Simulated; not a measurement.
# PbS4Cd, HSE06: a self-consistent calculation at fixed positions

Program: an electronic-structure code (development build), plane waves with its own PAW datasets. The cell is a known structure type with other elements put in, at an estimated volume. It was generated, and needn't be a real material.

## Input

Lengths are in Å, energies in eV and positions fractional. Keys for the starting density, mixing and convergence are left out.

```yaml
crystal:
  lattice:
    - [0.0, 0.0, 4.441485]
    - [5.887789, -5.887789, 2.220743]
    - [5.887789, 5.887789, -2.220743]
  atoms:
    - { symbol: Pb, position: [0.0, 0.0, 0.0] }
    - { symbol: S, position: [0.424, 0.014, 0.282] }
    - { symbol: S, position: [0.562, 0.282, 0.986] }
    - { symbol: S, position: [0.156, 0.986, 0.718] }
    - { symbol: S, position: [0.858, 0.718, 0.014] }
    - { symbol: Cd, position: [0.75, 0.5, 0.5] }
kpoints:
  mp_grid: { grid: [3, 1, 1], shift: [0, 0, 0] }
magnetization:
  spin_polarized: false
scf:
  occupations: { method: fermi_dirac, width: 0.0102 }
hamiltonian:
  pseudopotentials: { kind: paw }
  xc: hse06
basis:
  ecutwfc: 420
```

## Result

The hybrid ran on the mesh above. Its free energy and density were then corrected to a 4×2×2 mesh, by adding the change that a PBE run showed between the two meshes.

- Free energy: -23769.4159 eV per cell, -3961.5693 eV per atom (its zero depends on the PAW datasets)
- Valence electrons: 58
- k-points at the start of the run: 2
- Spin: not polarised

Electrons near each atom are the smooth valence density's integral over a sphere (radii in Å: Pb 1.40, S 1.32, Cd 1.40). The spheres may overlap, only waves up to 11 Å⁻¹ are summed, and the values aren't ionic charges.

| Atom | Electrons |
|---|---|
| Pb 1 | 11.83 |
| S 2 | 4.88 |
| S 3 | 4.88 |
| S 4 | 4.88 |
| S 5 | 4.88 |
| Cd 6 | 18.44 |

Long-wave Fourier components of the smooth valence density, as its integral over the cell times exp(-iG·r), in electrons:

| h k l | d, Å | Re | Im |
|---|---|---|---|
| 0 0 1 | 8.327 | 2.56 | 0.01 |
| 0 1 0 | 8.327 | 2.56 | 0.00 |
| 0 1 1 | 5.888 | 25.1 | -0.02 |
| 0 1 -1 | 5.888 | 25.1 | 0.01 |
| 0 0 2 | 4.163 | 25.9 | -0.02 |
| 0 2 0 | 4.163 | 25.9 | -0.02 |
| 1 1 -1 | 4.156 | 7.12 | 15.4 |
| 1 0 0 | 4.156 | 7.18 | 15.3 |
| 1 0 -1 | 4.156 | 7.12 | -15.4 |
| 1 1 0 | 4.156 | 7.30 | -15.4 |
| 0 1 2 | 3.724 | -12.5 | 0.04 |
| 0 1 -2 | 3.724 | -15.3 | 0.02 |
| 0 2 1 | 3.724 | -15.3 | -0.12 |
| 0 2 -1 | 3.724 | -12.5 | 0.12 |

This state isn't known to be the ground state.
